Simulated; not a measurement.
# O2Ba4Cd4Re4, r2SCAN: a self-consistent calculation at fixed positions

Program: an electronic-structure code (development build), plane waves with its own PAW datasets. The cell is a known structure type with other elements put in, then strained and with its atoms displaced. It was generated, and needn't be a real material.

## Input

Lengths are in Å, energies in eV and positions fractional. Keys for the starting density, mixing and convergence are left out.

```yaml
crystal:
  lattice:
    - [2.256642, 3.911289, -0.003824]
    - [-2.296531, 3.934319, 0.01633]
    - [-0.084327, 0.030213, 19.288016]
  atoms:
    - { symbol: O, position: [0.328552, 0.347256, 0.753071] }
    - { symbol: O, position: [0.663569, 0.662977, 0.250237] }
    - { symbol: Ba, position: [0.993713, 0.986973, 0.99734] }
    - { symbol: Ba, position: [0.009738, 0.989986, 0.500179] }
    - { symbol: Cd, position: [0.322686, 0.340939, 0.648616] }
    - { symbol: Cd, position: [0.673098, 0.674217, 0.151884] }
    - { symbol: Cd, position: [0.321885, 0.335676, 0.849878] }
    - { symbol: Cd, position: [0.664164, 0.667155, 0.352037] }
    - { symbol: Re, position: [0.345153, 0.340599, 0.386985] }
    - { symbol: Re, position: [0.678801, 0.666716, 0.886757] }
    - { symbol: Re, position: [0.326637, 0.332811, 0.11105] }
    - { symbol: Re, position: [0.674404, 0.653338, 0.606626] }
    - { symbol: Ba, position: [0.012412, 0.988199, 0.252561] }
    - { symbol: Ba, position: [0.000948, 0.004718, 0.752485] }
kpoints:
  mp_grid: { grid: [5, 5, 1], shift: [0.0, 0.5, 0.5] }
magnetization:
  spin_polarized: false
scf:
  occupations: { method: fermi_dirac }
  lower_state_search: "off"
hamiltonian:
  pseudopotentials: { kind: paw }
  xc: r2scan
basis:
  ecutwfc: 500
```

## Result

- Free energy: -101573.1594 eV per cell, -7255.2257 eV per atom (its zero depends on the PAW datasets)
- Energy extrapolated to zero smearing: -101572.7112 eV per cell
- Valence electrons: 192
- k-points at the start of the run: 13
- Spin: not polarised

Electrons near each atom are the smooth valence density's integral over a sphere (radii in Å: O 0.95, Ba 1.40, Cd 1.40, Re 1.40). The spheres may overlap, only waves up to 11 Å⁻¹ are summed, and the values aren't ionic charges.

| Atom | Electrons |
|---|---|
| O 1 | 5.83 |
| O 2 | 5.83 |
| Ba 3 | 7.40 |
| Ba 4 | 7.41 |
| Cd 5 | 19.12 |
| Cd 6 | 19.28 |
| Cd 7 | 19.37 |
| Cd 8 | 19.23 |
| Re 9 | 13.43 |
| Re 10 | 13.44 |
| Re 11 | 13.38 |
| Re 12 | 13.41 |
| Ba 13 | 7.46 |
| Ba 14 | 7.46 |

Long-wave Fourier components of the smooth valence density, as its integral over the cell times exp(-iG·r), in electrons:

| h k l | d, Å | Re | Im |
|---|---|---|---|
| 0 0 1 | 19.287 | -0.72 | -0.21 |
| 0 0 2 | 9.644 | -25.2 | 1.54 |
| 0 0 3 | 6.429 | -1.89 | 1.26 |
| 0 0 4 | 4.822 | -63.0 | -2.38 |
| 0 1 0 | 3.955 | -38.7 | 1.81 |
| 1 1 0 | 3.923 | -38.1 | 1.04 |
| 1 0 0 | 3.921 | -33.6 | -0.67 |
| 0 1 1 | 3.882 | 31.7 | -1.76 |
| 0 1 -1 | 3.868 | -28.1 | 1.22 |
| 0 0 5 | 3.857 | 3.46 | 1.67 |
| 1 0 -1 | 3.847 | -27.9 | -2.82 |
| 1 1 1 | 3.846 | -31.1 | 0.85 |
| 1 1 -1 | 3.842 | 25.6 | 1.73 |
| 1 0 1 | 3.837 | 31.3 | 2.42 |

This state isn't known to be the ground state.
